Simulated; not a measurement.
# Cl6Lu2, a composed functional: a self-consistent calculation at fixed positions

Program: an electronic-structure code (development build), plane waves with its own PAW datasets. The cell is a known structure type with other elements put in, then strained and with its atoms displaced. It was generated, and needn't be a real material.

## Input

Lengths are in Å, energies in eV and positions fractional. Keys for the starting density, mixing and convergence are left out.

```yaml
crystal:
  lattice:
    - [3.055609, 5.414188, 0.097686]
    - [-3.346333, 5.582037, -0.00954]
    - [0.196453, -3.618162, 5.87729]
  atoms:
    - { symbol: Cl, position: [0.081099, 0.41207, 0.241932] }
    - { symbol: Cl, position: [0.751858, 0.081342, 0.243303] }
    - { symbol: Cl, position: [0.417118, 0.750414, 0.251326] }
    - { symbol: Cl, position: [0.919717, 0.581641, 0.752269] }
    - { symbol: Cl, position: [0.268229, 0.908588, 0.754284] }
    - { symbol: Cl, position: [0.586928, 0.258174, 0.754868] }
    - { symbol: Lu, position: [0.340131, 0.327266, 0.996388] }
    - { symbol: Lu, position: [0.668516, 0.660294, 0.004705] }
kpoints:
  mp_grid: { grid: [4, 4, 3], shift: [0.0, 0.5, 0.0] }
magnetization:
  spin_polarized: false
scf:
  occupations: { method: fermi_dirac }
  lower_state_search: "off"
hamiltonian:
  pseudopotentials: { kind: paw }
  xc: { exchange: rpbe, correlation: pbe }
basis:
  ecutwfc: 420
```

## Result

- Free energy: -36006.1132 eV per cell, -4500.7642 eV per atom (its zero depends on the PAW datasets)
- Energy extrapolated to zero smearing: -36006.1132 eV per cell
- Valence electrons: 92
- k-points at the start of the run: 24
- Spin: not polarised

Electrons near each atom are the smooth valence density's integral over a sphere (radii in Å: Cl 1.28, Lu 1.40). The spheres may overlap, only waves up to 11 Å⁻¹ are summed, and the values aren't ionic charges.

| Atom | Electrons |
|---|---|
| Cl 1 | 6.31 |
| Cl 2 | 6.28 |
| Cl 3 | 6.31 |
| Cl 4 | 6.29 |
| Cl 5 | 6.29 |
| Cl 6 | 6.33 |
| Lu 7 | 22.91 |
| Lu 8 | 22.95 |

Long-wave Fourier components of the smooth valence density, as the integral over the cell of the density times exp(-iG·r), in electrons:

| h k l | d, Å | Re | Im |
|---|---|---|---|
| 0 0 1 | 5.904 | 45.0 | -0.14 |
| 0 1 0 | 5.356 | -21.8 | -0.70 |
| 1 0 0 | 5.222 | -22.3 | 0.75 |
| 1 1 -1 | 5.220 | -20.0 | -0.11 |
| 0 1 -1 | 4.814 | -21.5 | -0.67 |
| 1 1 0 | 4.704 | -20.1 | -0.82 |
| 1 0 -1 | 4.537 | -21.8 | 1.17 |
| 1 0 1 | 3.489 | -18.0 | 0.18 |
| 0 1 1 | 3.451 | -17.8 | -1.35 |
| 1 1 -2 | 3.418 | -16.4 | -0.26 |
| 1 2 -1 | 3.252 | 23.8 | 2.12 |
| 1 -1 0 | 3.196 | 23.5 | -1.91 |
| 2 1 -1 | 3.107 | 24.4 | 0.05 |
| 0 1 -2 | 3.031 | -18.2 | -1.07 |

This state isn't known to be the ground state.
